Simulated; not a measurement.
# K4Cu8Se8, a composed functional: a self-consistent calculation at fixed positions

Program: an electronic-structure code (development build), plane waves with its own PAW datasets. The cell is a crystal's, with a point defect. It was generated, and needn't be a real material.

## Input

Lengths are in Å, energies in eV and positions fractional. Keys for the starting density, mixing and convergence are left out.

```yaml
crystal:
  lattice:
    - [-5.689898, 5.820012, -0.094996]
    - [2.862579, -0.096504, 6.862373]
    - [5.678617, 5.808786, -0.061095]
  atoms:
    - { symbol: K, position: [0.253802, 0.020432, 0.238931] }
    - { symbol: K, position: [0.236508, 0.003985, 0.74853] }
    - { symbol: K, position: [0.759553, 0.988696, 0.245654] }
    - { symbol: K, position: [0.77008, 0.029151, 0.739877] }
    - { symbol: Cu, position: [0.153684, 0.522325, 0.119379] }
    - { symbol: Cu, position: [0.11123, 0.463907, 0.633006] }
    - { symbol: Cu, position: [0.618391, 0.49498, 0.117098] }
    - { symbol: Se, position: [0.634899, 0.506155, 0.610796] }
    - { symbol: Cu, position: [0.367504, 0.500557, 0.388861] }
    - { symbol: Cu, position: [0.361008, 0.51956, 0.873292] }
    - { symbol: Cu, position: [0.88245, 0.50185, 0.377831] }
    - { symbol: Cu, position: [0.87593, 0.524111, 0.868882] }
    - { symbol: Se, position: [0.065638, 0.274893, 0.430028] }
    - { symbol: Cu, position: [0.06181, 0.274627, 0.946826] }
    - { symbol: Se, position: [0.56659, 0.30364, 0.419552] }
    - { symbol: Se, position: [0.549366, 0.299582, 0.919678] }
    - { symbol: Se, position: [0.426359, 0.735994, 0.072851] }
    - { symbol: Se, position: [0.442612, 0.710265, 0.581128] }
    - { symbol: Se, position: [0.928266, 0.732558, 0.05605] }
    - { symbol: Se, position: [0.920309, 0.721197, 0.571132] }
kpoints:
  mp_grid: { grid: [3, 3, 3], shift: [0.5, 0.0, 0.5] }
magnetization:
  spin_polarized: false
scf:
  occupations: { method: fermi_dirac }
  lower_state_search: "off"
hamiltonian:
  pseudopotentials: { kind: paw }
  xc: { exchange: r2scan, correlation: pbesol }
total_charge: -1
basis:
  ecutwfc: 500
```

## Result

- Free energy: -103140.8319 eV per cell, -5157.0416 eV per atom (its zero depends on the PAW datasets)
- Energy extrapolated to zero smearing: -103140.7639 eV per cell
- Valence electrons: 317
- k-points at the start of the run: 14
- Spin: not polarised

Electrons near each atom are the smooth valence density's integral over a sphere (radii in Å: K 1.40, Cu 1.40, Se 1.40). The spheres may overlap, only waves up to 11 Å⁻¹ are summed, and the values aren't ionic charges.

| Atom | Electrons |
|---|---|
| K 1 | 7.82 |
| K 2 | 7.81 |
| K 3 | 7.83 |
| K 4 | 7.83 |
| Cu 5 | 18.52 |
| Cu 6 | 18.37 |
| Cu 7 | 18.49 |
| Se 8 | 15.19 |
| Cu 9 | 18.54 |
| Cu 10 | 18.56 |
| Cu 11 | 18.43 |
| Cu 12 | 18.46 |
| Se 13 | 15.20 |
| Cu 14 | 18.40 |
| Se 15 | 15.23 |
| Se 16 | 15.19 |
| Se 17 | 15.22 |
| Se 18 | 15.20 |
| Se 19 | 15.15 |
| Se 20 | 15.22 |

Long-wave Fourier components of the smooth valence density, as its integral over the cell times exp(-iG·r), in electrons:

| h k l | d, Å | Re | Im |
|---|---|---|---|
| 0 0 1 | 7.817 | 6.10 | 2.00 |
| 1 0 0 | 7.750 | 7.23 | -6.13 |
| 0 1 0 | 6.852 | -132 | -0.46 |
| 1 -1 0 | 6.147 | 9.03 | 9.09 |
| 0 1 1 | 6.026 | 1.24 | 3.19 |
| 1 0 1 | 5.813 | -0.46 | -0.18 |
| 1 -1 -1 | 5.261 | 1.95 | 0.69 |
| 1 0 -1 | 5.239 | 0.49 | -12.9 |
| 0 1 -1 | 4.575 | 0.94 | 5.16 |
| 1 1 0 | 4.498 | -2.51 | -1.66 |
| 1 -1 1 | 4.493 | -4.14 | -0.56 |
| 1 1 1 | 4.375 | 7.02 | -3.41 |
| 2 -1 0 | 3.925 | 48.3 | 5.75 |
| 0 0 2 | 3.909 | 46.9 | 4.07 |

This state isn't known to be the ground state.
